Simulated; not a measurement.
# Pd9Yb3B3, PBE: a self-consistent calculation at fixed positions

Program: an electronic-structure code (development build), plane waves with its own PAW datasets. The cell is a slab in vacuum. It was generated, and needn't be a real material.

## Input

Lengths are in Å, energies in eV and positions fractional. Keys for the starting density, mixing and convergence are left out.

```yaml
crystal:
  lattice:
    - [4.00557, 0.0, 0.0]
    - [0.023164, -4.011634, 0.0]
    - [0.0, 0.0, 22.089855]
  atoms:
    - { symbol: Pd, position: [0.002483, 0.485463, 0.13551] }
    - { symbol: Pd, position: [0.01361, 0.489991, 0.318033] }
    - { symbol: Pd, position: [0.997116, 0.488032, 0.500918] }
    - { symbol: Pd, position: [0.508067, 0.502881, 0.046813] }
    - { symbol: Pd, position: [0.500588, 0.504367, 0.229266] }
    - { symbol: Pd, position: [0.501861, 0.482594, 0.409228] }
    - { symbol: Pd, position: [0.501546, 0.996662, 0.137042] }
    - { symbol: Pd, position: [0.498898, 0.994119, 0.320326] }
    - { symbol: Pd, position: [0.492271, 0.987166, 0.503376] }
    - { symbol: Yb, position: [0.012734, 0.989972, 0.046426] }
    - { symbol: Yb, position: [0.998562, 0.987758, 0.229384] }
    - { symbol: Yb, position: [0.993653, 0.984157, 0.411439] }
    - { symbol: B, position: [0.502779, 0.503266, 0.135541] }
    - { symbol: B, position: [0.486099, 0.514866, 0.317943] }
    - { symbol: B, position: [0.502145, 0.490599, 0.502832] }
kpoints:
  mp_grid: { grid: [5, 5, 1], shift: [0.0, 0.5, 0.0] }
magnetization:
  spin_polarized: false
scf:
  occupations: { method: fermi_dirac }
  lower_state_search: "off"
hamiltonian:
  pseudopotentials: { kind: paw }
  xc: pbe
basis:
  ecutwfc: 420
```

## Result

- Free energy: -104610.5791 eV per cell, -6974.0386 eV per atom (its zero depends on the PAW datasets)
- Energy extrapolated to zero smearing: -104610.2983 eV per cell
- Valence electrons: 243
- k-points at the start of the run: 13
- Spin: not polarised

Electrons near each atom are the smooth valence density's integral over a sphere (radii in Å: Pd 1.40, Yb 1.40, B 1.15). The spheres may overlap, only waves up to 11 Å⁻¹ are summed, and the values aren't ionic charges.

| Atom | Electrons |
|---|---|
| Pd 1 | 17.89 |
| Pd 2 | 17.92 |
| Pd 3 | 17.67 |
| Pd 4 | 17.60 |
| Pd 5 | 17.88 |
| Pd 6 | 17.82 |
| Pd 7 | 17.89 |
| Pd 8 | 17.91 |
| Pd 9 | 17.64 |
| Yb 10 | 22.23 |
| Yb 11 | 22.38 |
| Yb 12 | 22.36 |
| B 13 | 3.84 |
| B 14 | 3.98 |
| B 15 | 3.48 |

Long-wave Fourier components of the smooth valence density, as its integral over the cell times exp(-iG·r), in electrons:

| h k l | d, Å | Re | Im |
|---|---|---|---|
| 0 0 1 | 22.090 | -19.6 | -139 |
| 0 0 2 | 11.045 | 20.0 | -5.89 |
| 0 0 3 | 7.363 | -16.8 | -41.0 |
| 0 0 4 | 5.522 | 18.7 | -12.8 |
| 0 0 5 | 4.418 | -13.2 | -24.5 |
| 0 1 0 | 4.012 | 9.25 | 2.53 |
| 1 0 0 | 4.005 | 9.19 | -1.57 |
| 0 1 1 | 3.947 | 3.62 | -4.80 |
| 0 1 -1 | 3.947 | 0.53 | 6.35 |
| 1 0 1 | 3.941 | 1.72 | -6.48 |
| 1 0 -1 | 3.941 | 3.48 | 5.37 |
| 0 1 2 | 3.771 | 1.66 | 0.54 |
| 0 1 -2 | 3.771 | 1.30 | -0.85 |
| 1 0 2 | 3.765 | 1.26 | 1.02 |

This state isn't known to be the ground state.
